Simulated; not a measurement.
# Ni4O2P2, PBE +U: a self-consistent calculation at fixed positions

Program: an electronic-structure code (development build), plane waves with its own PAW datasets. The cell is a known structure type with other elements put in, then strained and with its atoms displaced. It was generated, and needn't be a real material.

## Input

Lengths are in Å, energies in eV and positions fractional. Keys for the starting density, mixing and convergence are left out.

```yaml
crystal:
  lattice:
    - [3.517998, 0.016404, 0.066506]
    - [0.016404, 3.538099, -0.040031]
    - [0.13314, -0.08014, 7.155584]
  atoms:
    - { symbol: Ni, position: [0.240552, 0.249383, 0.153517], spin: 2.0 }
    - { symbol: Ni, position: [0.747837, 0.751386, 0.846134], spin: -2.0 }
    - { symbol: Ni, position: [0.771463, 0.254281, 0.50406], spin: 2.0 }
    - { symbol: Ni, position: [0.274231, 0.741967, 0.503837], spin: -2.0 }
    - { symbol: O, position: [0.755414, 0.242331, 0.008625], spin: 0.0 }
    - { symbol: O, position: [0.226578, 0.769824, 0.996354], spin: 0.0 }
    - { symbol: P, position: [0.266141, 0.249058, 0.620906], spin: 0.0 }
    - { symbol: P, position: [0.759873, 0.764206, 0.373107], spin: 0.0 }
kpoints:
  mp_grid: { grid: [5, 5, 3], shift: [0.0, 0.5, 0.0] }
magnetization:
  spin_polarized: true
scf:
  occupations: { method: cold, width: 0.2566 }
hamiltonian:
  pseudopotentials: { kind: paw }
  xc: pbe
  hubbard:
    projectors: all-electron-ortho-atomic
    sites: [{ species: Ni, l: d, u_eff: 6.34 }]
basis:
  ecutwfc: 420
```

## Result

- Free energy: -25987.6536 eV per cell, -3248.4567 eV per atom (its zero depends on the PAW datasets)
- Energy extrapolated to zero smearing: -25987.6556 eV per cell
- Valence electrons: 94
- k-points at the start of the run: 38
- Spin: collinear
- Total spin moment of the cell: about -0.2 μB

Electrons near each atom are the smooth valence density's integral over a sphere (radii in Å: Ni 1.38, O 0.95, P 1.39). The spheres may overlap, only waves up to 11 Å⁻¹ are summed, and the values aren't ionic charges. The spin moments are the program's own, from other spheres that don't overlap.

| Atom | Electrons | Spin moment, μB |
|---|---|---|
| Ni 1 | 17.38 | 1.57 |
| Ni 2 | 17.27 | -1.59 |
| Ni 3 | 19.52 | 0.01 |
| Ni 4 | 19.51 | -0.01 |
| O 5 | 5.58 | -0.07 |
| O 6 | 5.58 | -0.14 |
| P 7 | 6.38 | -0.01 |
| P 8 | 6.06 | 0.01 |

Long-wave Fourier components of the smooth valence density, as its integral over the cell times exp(-iG·r), in electrons:

| h k l | d, Å | Re | Im |
|---|---|---|---|
| 0 0 1 | 7.150 | -9.23 | 0.58 |
| 0 0 2 | 3.575 | 29.2 | -1.79 |
| 0 1 0 | 3.537 | 0.11 | -0.05 |
| 1 0 0 | 3.516 | 1.18 | 0.12 |
| 1 0 1 | 3.203 | -18.1 | -1.01 |
| 0 1 -1 | 3.200 | 22.1 | 0.12 |
| 0 1 1 | 3.142 | -18.3 | -0.05 |
| 1 0 -1 | 3.109 | 20.9 | 1.09 |
| 1 0 2 | 2.555 | -24.5 | -0.74 |
| 0 1 -2 | 2.544 | 25.6 | -0.37 |
| 1 1 0 | 2.506 | 5.79 | -3.71 |
| 0 1 2 | 2.486 | -25.9 | 0.05 |
| 1 -1 0 | 2.481 | -5.54 | 4.00 |
| 1 0 -2 | 2.461 | 24.3 | 0.56 |

This state isn't known to be the ground state.
